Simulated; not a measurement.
# Gd3S3Be2, r2SCAN: a self-consistent calculation at fixed positions

Program: an electronic-structure code (development build), plane waves with its own PAW datasets. The cell is a crystal's, with a point defect. It was generated, and needn't be a real material.

## Input

Lengths are in Å, energies in eV and positions fractional. Keys for the starting density, mixing and convergence are left out.

```yaml
crystal:
  lattice:
    - [4.696993, 7.938183, 0.0363]
    - [-4.650707, 7.91146, -0.005313]
    - [0.016196, 0.006963, 3.630535]
  atoms:
    - { symbol: Gd, position: [0.799322, 0.354801, 0.525338] }
    - { symbol: Gd, position: [0.352897, 0.838466, 0.458765] }
    - { symbol: Gd, position: [0.838774, 0.805345, 0.499292] }
    - { symbol: S, position: [0.188196, 0.175555, 0.618496] }
    - { symbol: S, position: [0.182385, 0.653096, 0.488822] }
    - { symbol: S, position: [0.614768, 0.233382, 0.53743] }
    - { symbol: Be, position: [0.008676, 0.526257, 0.027061] }
    - { symbol: Be, position: [0.536702, 0.514675, 0.929061] }
kpoints:
  mp_grid: { grid: [3, 3, 5], shift: [0.5, 0.0, 0.5] }
magnetization:
  spin_polarized: false
scf:
  occupations: { method: fermi_dirac }
  lower_state_search: standard
hamiltonian:
  pseudopotentials: { kind: paw }
  xc: r2scan
basis:
  ecutwfc: 500
```

## Result

- Free energy: -30919.1792 eV per cell, -3864.8974 eV per atom (its zero depends on the PAW datasets)
- Energy extrapolated to zero smearing: -30919.0288 eV per cell
- Valence electrons: 76
- k-points at the start of the run: 23
- Spin: not polarised

Electrons near each atom are the smooth valence density's integral over a sphere (radii in Å: Gd 1.40, S 1.32, Be 1.31). The spheres may overlap, only waves up to 11 Å⁻¹ are summed, and the values aren't ionic charges.

| Atom | Electrons |
|---|---|
| Gd 1 | 15.91 |
| Gd 2 | 15.77 |
| Gd 3 | 15.81 |
| S 4 | 5.11 |
| S 5 | 5.18 |
| S 6 | 5.23 |
| Be 7 | 1.16 |
| Be 8 | 1.31 |

Long-wave Fourier components of the smooth valence density, as its integral over the cell times exp(-iG·r), in electrons:

| h k l | d, Å | Re | Im |
|---|---|---|---|
| 1 0 0 | 8.072 | 4.01 | 10.1 |
| 0 1 0 | 8.031 | 0.71 | 10.7 |
| 1 1 0 | 7.925 | 7.39 | -10.9 |
| 1 -1 0 | 4.674 | -16.3 | -9.74 |
| 2 1 0 | 4.611 | -19.7 | 7.15 |
| 1 2 0 | 4.588 | -18.0 | -7.30 |
| 2 0 0 | 4.036 | -23.0 | 21.4 |
| 0 2 0 | 4.016 | -24.9 | 23.5 |
| 2 2 0 | 3.962 | -19.3 | -23.0 |
| 0 0 1 | 3.630 | -43.9 | 2.00 |
| 1 0 1 | 3.323 | -5.60 | -6.27 |
| 0 1 -1 | 3.315 | -10.3 | -6.71 |
| 1 1 1 | 3.305 | -5.20 | 6.31 |
| 0 1 1 | 3.301 | 3.20 | -9.95 |

This state isn't known to be the ground state.
